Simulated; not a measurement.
# In10BaIr3, a composed functional: a self-consistent calculation at fixed positions

Program: an electronic-structure code (development build), plane waves with its own PAW datasets. The system is an isolated atom, molecule or cluster in a periodic box.

## Input

Lengths are in Å, energies in eV and positions fractional. Keys for the starting density, mixing and convergence are left out.

```yaml
crystal:
  lattice:
    - [13.48078, 0.0, 0.0]
    - [0.0, 14.480454, 0.0]
    - [0.0, 0.0, 14.022125]
  atoms:
    - { symbol: In, position: [0.627023263, 0.28454059, 0.439771718] }
    - { symbol: In, position: [0.685782233, 0.35506518, 0.631695975] }
    - { symbol: In, position: [0.694359153, 0.605109985, 0.59430753] }
    - { symbol: Ba, position: [0.499041406, 0.482109931, 0.511463699] }
    - { symbol: In, position: [0.468276733, 0.645827467, 0.336304568] }
    - { symbol: In, position: [0.529676409, 0.71545941, 0.525791648] }
    - { symbol: In, position: [0.606023185, 0.493204191, 0.293841124] }
    - { symbol: Ir, position: [0.648092993, 0.629084073, 0.40877284], spin: 1 }
    - { symbol: In, position: [0.327441653, 0.302479539, 0.515255018] }
    - { symbol: In, position: [0.383258486, 0.38228762, 0.706158876] }
    - { symbol: Ir, position: [0.507461293, 0.295091614, 0.593945874], spin: 1 }
    - { symbol: In, position: [0.396485344, 0.628473783, 0.663752841] }
    - { symbol: In, position: [0.305640847, 0.511787678, 0.365815069] }
    - { symbol: Ir, position: [0.34683492, 0.650781553, 0.487530702], spin: 1 }
kpoints:
  mp_grid: { grid: [1, 1, 1], shift: [0.0, 0.0, 0.0] }
magnetization:
  spin_polarized: true
scf:
  occupations: { method: fermi_dirac }
hamiltonian:
  pseudopotentials: { kind: paw }
  xc:
    exchange: { pbe: { weight: 1.0, kappa: 0.536, mu: 0.2151 } }
    correlation: pbe
total_charge: 1
basis:
  ecutwfc: 420
```

## Result

- Free energy: -97538.3092 eV per cell, -6967.0221 eV per atom (its zero depends on the PAW datasets)
- Energy extrapolated to zero smearing: -97538.2006 eV per cell
- Valence electrons: 190
- k-points at the start of the run: 1
- Spin: collinear, with every site's spin moment under 0.01 μB

Electrons near each atom are the smooth valence density's integral over a sphere (radii in Å: In 1.40, Ba 1.40, Ir 1.40). The spheres may overlap, only waves up to 11 Å⁻¹ are summed, and the values aren't ionic charges.

| Atom | Electrons |
|---|---|
| In 1 | 11.35 |
| In 2 | 11.38 |
| In 3 | 11.38 |
| Ba 4 | 7.51 |
| In 5 | 11.55 |
| In 6 | 11.58 |
| In 7 | 11.41 |
| Ir 8 | 15.94 |
| In 9 | 11.36 |
| In 10 | 11.38 |
| Ir 11 | 15.98 |
| In 12 | 11.43 |
| In 13 | 11.38 |
| Ir 14 | 15.92 |

Long-wave Fourier components of the smooth valence density, as its integral over the cell times exp(-iG·r), in electrons:

| h k l | d, Å | Re | Im |
|---|---|---|---|
| 0 1 0 | 14.480 | -113 | 5.56 |
| 0 0 1 | 14.022 | -137 | 5.04 |
| 1 0 0 | 13.481 | -127 | 1.44 |
| 0 1 1 | 10.073 | 98.2 | -1.57 |
| 0 1 -1 | 10.073 | 52.8 | -10.1 |
| 1 1 0 | 9.867 | 75.2 | -4.71 |
| 1 -1 0 | 9.867 | 69.2 | 5.40 |
| 1 0 1 | 9.718 | 96.1 | -5.41 |
| 1 0 -1 | 9.718 | 84.9 | 1.28 |
| 1 1 1 | 8.069 | -69.2 | 0.82 |
| 1 1 -1 | 8.069 | -29.4 | 8.34 |
| 1 -1 1 | 8.069 | -30.3 | -6.98 |
| 1 -1 -1 | 8.069 | -60.0 | -1.25 |
| 0 2 0 | 7.240 | -20.2 | -25.0 |

This state isn't known to be the ground state.
